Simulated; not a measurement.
# Tl4Si2ZnAs3, PBEsol: a self-consistent calculation at fixed positions

Program: an electronic-structure code (development build), plane waves with its own PAW datasets. The cell is a crystal's, with a point defect. It was generated, and needn't be a real material.

## Input

Lengths are in Å, energies in eV and positions fractional. Keys for the starting density, mixing and convergence are left out.

```yaml
crystal:
  lattice:
    - [0.011005, 0.002451, 5.846506]
    - [6.519614, -3.415064, 2.934171]
    - [6.51735, 3.431717, -2.909445]
  atoms:
    - { symbol: Tl, position: [0.352456, 0.001409, 0.680385] }
    - { symbol: Tl, position: [0.651149, 0.987602, 0.319918] }
    - { symbol: Tl, position: [0.110673, 0.682874, 0.997193] }
    - { symbol: Tl, position: [0.830946, 0.340101, 0.98656] }
    - { symbol: Si, position: [0.231262, 0.508685, 0.4697] }
    - { symbol: Si, position: [0.727167, 0.488482, 0.469166] }
    - { symbol: Zn, position: [0.323947, 0.763266, 0.431027] }
    - { symbol: As, position: [0.655287, 0.234028, 0.565678] }
    - { symbol: As, position: [0.191511, 0.413972, 0.75963] }
    - { symbol: As, position: [0.841752, 0.574431, 0.25958] }
kpoints:
  mp_grid: { grid: [4, 3, 3], shift: [0.5, 0.0, 0.5] }
magnetization:
  spin_polarized: false
scf:
  occupations: { method: cold, width: 0.0169 }
  lower_state_search: "off"
hamiltonian:
  pseudopotentials: { kind: paw }
  xc: pbesol
basis:
  ecutwfc: 420
```

## Result

- Free energy: -64140.7170 eV per cell, -6414.0717 eV per atom (its zero depends on the PAW datasets)
- Energy extrapolated to zero smearing: -64140.7169 eV per cell
- Valence electrons: 117
- k-points at the start of the run: 18
- Spin: not polarised

Electrons near each atom are the smooth valence density's integral over a sphere (radii in Å: Tl 1.40, Si 1.40, Zn 1.40, As 1.40). The spheres may overlap, only waves up to 11 Å⁻¹ are summed, and the values aren't ionic charges.

| Atom | Electrons |
|---|---|
| Tl 1 | 11.17 |
| Tl 2 | 11.18 |
| Tl 3 | 11.18 |
| Tl 4 | 11.16 |
| Si 5 | 4.35 |
| Si 6 | 4.13 |
| Zn 7 | 11.34 |
| As 8 | 14.38 |
| As 9 | 14.08 |
| As 10 | 14.76 |

Long-wave Fourier components of the smooth valence density, as its integral over the cell times exp(-iG·r), in electrons:

| h k l | d, Å | Re | Im |
|---|---|---|---|
| 0 1 1 | 6.518 | 8.67 | 3.40 |
| 0 0 1 | 6.070 | -15.4 | 0.80 |
| 0 1 0 | 6.057 | -15.7 | -2.01 |
| 1 1 0 | 5.342 | -7.39 | 4.97 |
| 1 0 -1 | 5.327 | -0.23 | 2.53 |
| 1 0 0 | 4.449 | 0.37 | 2.48 |
| 1 1 -1 | 4.445 | 0.55 | -2.68 |
| 1 1 1 | 3.682 | -10.2 | 0.88 |
| 1 2 0 | 3.675 | 8.25 | -2.51 |
| 0 1 2 | 3.674 | -15.4 | -5.37 |
| 1 0 -2 | 3.670 | -2.72 | 0.08 |
| 1 -1 -1 | 3.667 | 11.7 | -2.57 |
| 0 2 1 | 3.665 | -17.6 | -0.37 |
| 1 2 1 | 3.494 | -4.01 | 0.73 |

This state isn't known to be the ground state.
